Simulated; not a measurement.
# BaMnF3, HSE06: a self-consistent calculation at fixed positions

Program: an electronic-structure code (development build), plane waves with its own PAW datasets. The cell is a known structure type with other elements put in, at an estimated volume. It was generated, and needn't be a real material.

## Input

Lengths are in Å, energies in eV and positions fractional. Keys for the starting density, mixing and convergence are left out.

```yaml
crystal:
  lattice:
    - [4.13717269, 0.0, 0.0]
    - [0.0, 4.13717269, 0.0]
    - [0.0, 0.0, 4.16138215]
  atoms:
    - { symbol: Ba, position: [0.0, 0.0, 0.0], spin: 0.0 }
    - { symbol: Mn, position: [0.5, 0.5, 0.5021], spin: 4.5 }
    - { symbol: F, position: [0.5, 0.5, 0.9847], spin: 0.0 }
    - { symbol: F, position: [0.5, 0.0, 0.513], spin: 0.0 }
    - { symbol: F, position: [0.0, 0.5, 0.513], spin: 0.0 }
kpoints:
  mp_grid: { grid: [3, 3, 3], shift: [0, 0, 0] }
magnetization:
  spin_polarized: true
scf:
  occupations: { method: fermi_dirac }
hamiltonian:
  pseudopotentials: { kind: paw }
  xc: hse06
basis:
  ecutwfc: 420
```

## Result

The hybrid ran on the mesh above. Its free energy and density were then corrected to a 4×4×4 mesh, by adding the change that a PBE run showed between the two meshes.

- Free energy: -12280.9946 eV per cell, -2456.1989 eV per atom (its zero depends on the PAW datasets)
- Valence electrons: 46
- k-points at the start of the run: 6
- Spin: collinear
- Total spin moment of the cell: about 5.1 μB

Electrons near each atom are the smooth valence density's integral over a sphere (radii in Å: Ba 1.40, Mn 1.40, F 0.96). The spheres may overlap, only waves up to 11 Å⁻¹ are summed, and the values aren't ionic charges. The spin moments are the program's own, from other spheres that don't overlap.

| Atom | Electrons | Spin moment, μB |
|---|---|---|
| Ba 1 | 7.42 | 0.08 |
| Mn 2 | 14.48 | 3.97 |
| F 3 | 6.78 | 0.08 |
| F 4 | 6.78 | 0.08 |
| F 5 | 6.78 | 0.08 |

Long-wave Fourier components of the smooth valence density, as its integral over the cell times exp(-iG·r), in electrons:

| h k l | d, Å | Re | Im |
|---|---|---|---|
| 0 0 1 | 4.161 | -12.8 | 1.77 |
| 0 1 0 | 4.137 | -12.8 | 0.00 |
| 1 0 0 | 4.137 | -12.8 | 0.00 |
| 0 1 1 | 2.934 | 8.11 | -0.66 |
| 0 1 -1 | 2.934 | 8.11 | 0.66 |
| 1 0 1 | 2.934 | 8.11 | -0.66 |
| 1 0 -1 | 2.934 | 8.11 | 0.66 |
| 1 1 0 | 2.925 | 8.05 | 0.00 |
| 1 -1 0 | 2.925 | 8.05 | 0.00 |
| 1 1 1 | 2.393 | 7.17 | -0.20 |
| 1 1 -1 | 2.393 | 7.17 | 0.20 |
| 1 -1 1 | 2.393 | 7.17 | -0.20 |
| 1 -1 -1 | 2.393 | 7.17 | 0.20 |
| 0 0 2 | 2.081 | 21.6 | -0.77 |

This state isn't known to be the ground state.
